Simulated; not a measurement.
# O6Na4K2As2, r2SCAN: a self-consistent calculation at fixed positions

Program: an electronic-structure code (development build), plane waves with its own PAW datasets. The cell is a known structure type with other elements put in, at an estimated volume. It was generated, and needn't be a real material.

## Input

Lengths are in Å, energies in eV and positions fractional. Keys for the starting density, mixing and convergence are left out.

```yaml
crystal:
  lattice:
    - [6.364687, 0.0, 0.0]
    - [0.0, 5.904119, 0.0]
    - [0.0, 0.0, 5.868285]
  atoms:
    - { symbol: O, position: [0.25, 0.75, 0.0428] }
    - { symbol: O, position: [0.75, 0.25, 0.9572] }
    - { symbol: Na, position: [0.48, 0.75, 0.371] }
    - { symbol: Na, position: [0.02, 0.75, 0.371] }
    - { symbol: Na, position: [0.98, 0.25, 0.629] }
    - { symbol: Na, position: [0.52, 0.25, 0.629] }
    - { symbol: O, position: [0.25, 0.9623, 0.652] }
    - { symbol: O, position: [0.25, 0.5377, 0.652] }
    - { symbol: O, position: [0.75, 0.0377, 0.348] }
    - { symbol: O, position: [0.75, 0.4623, 0.348] }
    - { symbol: K, position: [0.75, 0.75, 0.9177] }
    - { symbol: K, position: [0.25, 0.25, 0.0823] }
    - { symbol: As, position: [0.25, 0.75, 0.7948] }
    - { symbol: As, position: [0.75, 0.25, 0.2052] }
kpoints:
  mp_grid: { grid: [3, 3, 3], shift: [0.0, 0.0, 0.5] }
magnetization:
  spin_polarized: false
scf:
  occupations: { method: fermi_dirac, width: 0.0531 }
  lower_state_search: "off"
hamiltonian:
  pseudopotentials: { kind: paw }
  xc: r2scan
basis:
  ecutwfc: 500
```

## Result

- Free energy: -22172.0437 eV per cell, -1583.7174 eV per atom (its zero depends on the PAW datasets)
- Energy extrapolated to zero smearing: -22172.0291 eV per cell
- Valence electrons: 120
- k-points at the start of the run: 8
- Spin: not polarised

Electrons near each atom are the smooth valence density's integral over a sphere (radii in Å: O 0.95, Na 1.40, K 1.40, As 1.40). The spheres may overlap, only waves up to 11 Å⁻¹ are summed, and the values aren't ionic charges.

| Atom | Electrons |
|---|---|
| O 1 | 6.15 |
| O 2 | 6.15 |
| Na 3 | 8.36 |
| Na 4 | 8.36 |
| Na 5 | 8.36 |
| Na 6 | 8.36 |
| O 7 | 6.04 |
| O 8 | 6.04 |
| O 9 | 6.04 |
| O 10 | 6.04 |
| K 11 | 7.89 |
| K 12 | 7.89 |
| As 13 | 19.01 |
| As 14 | 19.01 |

Long-wave Fourier components of the smooth valence density, as its integral over the cell times exp(-iG·r), in electrons:

| h k l | d, Å | Re | Im |
|---|---|---|---|
| 0 0 1 | 5.868 | -4.27 | 0.00 |
| 1 1 0 | 4.329 | 30.1 | 0.00 |
| 1 -1 0 | 4.329 | -30.1 | 0.00 |
| 1 0 1 | 4.314 | 28.2 | 0.00 |
| 1 0 -1 | 4.314 | -28.2 | 0.00 |
| 0 1 1 | 4.162 | -8.61 | 0.00 |
| 0 1 -1 | 4.162 | 8.61 | 0.00 |
| 1 1 1 | 3.483 | 0.51 | 0.00 |
| 1 1 -1 | 3.483 | 0.51 | 0.00 |
| 1 -1 1 | 3.483 | -0.51 | 0.00 |
| 1 -1 -1 | 3.483 | -0.51 | 0.00 |
| 2 0 0 | 3.182 | -32.4 | 0.00 |
| 0 2 0 | 2.952 | -49.0 | 0.00 |
| 0 0 2 | 2.934 | -11.1 | 0.00 |

This state isn't known to be the ground state.
